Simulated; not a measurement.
# O2H2Na2, r2SCAN: a self-consistent calculation at fixed positions

Program: an electronic-structure code (development build), plane waves with its own PAW datasets. The cell matches entry 2310820 of the Crystallography Open Database, at 1.000 times its volume per atom.

## Input

Lengths are in Å, energies in eV and positions fractional. Keys for the starting density, mixing and convergence are left out.

```yaml
crystal:
  lattice:
    - [3.345226, 0.0, 0.0]
    - [0.0, 3.445233, 0.0]
    - [1.275576, 0.0, 5.717337]
  atoms:
    - { symbol: O, position: [0.164, 0.25, 0.236] }
    - { symbol: O, position: [0.836, 0.75, 0.764] }
    - { symbol: H, position: [0.073, 0.25, 0.389] }
    - { symbol: H, position: [0.927, 0.75, 0.611] }
    - { symbol: Na, position: [0.32, 0.25, 0.821] }
    - { symbol: Na, position: [0.68, 0.75, 0.179] }
kpoints:
  mp_grid: { grid: [6, 5, 3], shift: [0.0, 0.0, 0.0] }
magnetization:
  spin_polarized: false
scf:
  occupations: { method: fermi_dirac }
  lower_state_search: "off"
hamiltonian:
  pseudopotentials: { kind: paw }
  xc: r2scan
basis:
  ecutwfc: 500
```

## Result

- Free energy: -4149.2542 eV per cell, -691.5424 eV per atom (its zero depends on the PAW datasets)
- Energy extrapolated to zero smearing: -4149.2542 eV per cell
- Valence electrons: 32
- k-points at the start of the run: 30
- Spin: not polarised

Electrons near each atom are the smooth valence density's integral over a sphere (radii in Å: O 0.95, H 0.66, Na 1.40). The spheres may overlap, only waves up to 11 Å⁻¹ are summed, and the values aren't ionic charges.

| Atom | Electrons |
|---|---|
| O 1 | 5.93 |
| O 2 | 5.93 |
| H 3 | 1.33 |
| H 4 | 1.33 |
| Na 5 | 8.37 |
| Na 6 | 8.37 |

Long-wave Fourier components of the smooth valence density, as its integral over the cell times exp(-iG·r), in electrons:

| h k l | d, Å | Re | Im |
|---|---|---|---|
| 0 0 1 | 5.717 | 6.81 | 0.00 |
| 1 0 0 | 3.265 | 0.14 | 0.00 |
| 1 0 1 | 3.146 | -0.15 | 0.00 |
| 0 1 1 | 2.951 | 2.17 | 0.00 |
| 0 1 -1 | 2.951 | -2.17 | 0.00 |
| 0 0 2 | 2.859 | -17.2 | 0.00 |
| 1 0 -1 | 2.602 | -5.42 | 0.00 |
| 1 0 2 | 2.429 | 7.23 | 0.00 |
| 1 1 0 | 2.370 | -17.6 | 0.00 |
| 1 -1 0 | 2.370 | 17.6 | 0.00 |
| 1 1 1 | 2.323 | -13.6 | 0.00 |
| 1 -1 1 | 2.323 | 13.6 | 0.00 |
| 0 1 2 | 2.200 | 8.50 | 0.00 |
| 0 1 -2 | 2.200 | -8.50 | 0.00 |

This state isn't known to be the ground state.
